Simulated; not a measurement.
# Ga9K3, a composed functional: a self-consistent calculation at fixed positions

Program: an electronic-structure code (development build), plane waves with its own PAW datasets. The cell matches entry 1523230 of the Crystallography Open Database, at 0.991 times its volume per atom.

## Input

Lengths are in Å, energies in eV and positions fractional. Keys for the starting density, mixing and convergence are left out.

```yaml
crystal:
  lattice:
    - [0.0, 6.259868, 0.0]
    - [6.259868, 0.0, 0.0]
    - [3.129934, 3.129934, -7.378129]
  atoms:
    - { symbol: Ga, position: [0.3931, 0.6985, 0.2138] }
    - { symbol: Ga, position: [0.3015, 0.6069, 0.7862] }
    - { symbol: Ga, position: [0.3931, 0.0877, 0.2138] }
    - { symbol: Ga, position: [0.9123, 0.6069, 0.7862] }
    - { symbol: Ga, position: [0.2217, 0.428, 0.5566] }
    - { symbol: Ga, position: [0.572, 0.7783, 0.4434] }
    - { symbol: Ga, position: [0.2217, 0.0154, 0.5566] }
    - { symbol: Ga, position: [0.9846, 0.7783, 0.4434] }
    - { symbol: K, position: [0.8725, 0.3725, 0.255] }
    - { symbol: K, position: [0.6275, 0.1275, 0.745] }
    - { symbol: K, position: [0.0, 0.0, 0.0] }
    - { symbol: Ga, position: [0.5, 0.5, 0.0] }
kpoints:
  mp_grid: { grid: [3, 3, 3], shift: [0.0, 0.0, 0.5] }
magnetization:
  spin_polarized: false
scf:
  occupations: { method: gaussian, width: 0.1034 }
  lower_state_search: "off"
hamiltonian:
  pseudopotentials: { kind: paw }
  xc: { exchange: { b88: 0.64, pbe: 0.36 }, correlation: pbesol }
basis:
  ecutwfc: 420
```

## Result

- Free energy: -38788.2401 eV per cell, -3232.3533 eV per atom (its zero depends on the PAW datasets)
- Energy extrapolated to zero smearing: -38788.2400 eV per cell
- Valence electrons: 144
- k-points at the start of the run: 6
- Spin: not polarised

Electrons near each atom are the smooth valence density's integral over a sphere (radii in Å: Ga 1.40, K 1.40). The spheres may overlap, only waves up to 11 Å⁻¹ are summed, and the values aren't ionic charges.

| Atom | Electrons |
|---|---|
| Ga 1 | 12.10 |
| Ga 2 | 12.10 |
| Ga 3 | 12.10 |
| Ga 4 | 12.10 |
| Ga 5 | 12.03 |
| Ga 6 | 12.03 |
| Ga 7 | 12.03 |
| Ga 8 | 12.03 |
| K 9 | 7.87 |
| K 10 | 7.87 |
| K 11 | 7.87 |
| Ga 12 | 12.22 |

Long-wave Fourier components of the smooth valence density, as its integral over the cell times exp(-iG·r), in electrons:

| h k l | d, Å | Re | Im |
|---|---|---|---|
| 0 0 1 | 7.378 | -14.9 | 0.00 |
| 0 1 0 | 5.763 | -11.1 | 25.5 |
| 0 1 1 | 5.763 | -11.1 | -25.5 |
| 1 0 0 | 5.763 | -11.1 | -25.5 |
| 1 0 1 | 5.763 | -11.1 | 25.5 |
| 1 1 1 | 4.426 | 1.32 | 0.00 |
| 1 -1 0 | 4.426 | 1.32 | 0.00 |
| 0 1 2 | 3.868 | -11.7 | -3.94 |
| 0 1 -1 | 3.868 | -11.7 | 3.94 |
| 1 0 2 | 3.868 | -11.7 | 3.94 |
| 1 0 -1 | 3.868 | -11.7 | -3.94 |
| 1 1 0 | 3.796 | 2.93 | 0.00 |
| 1 1 2 | 3.796 | 2.93 | 0.00 |
| 1 -1 1 | 3.796 | 2.93 | 0.00 |

This state isn't known to be the ground state.
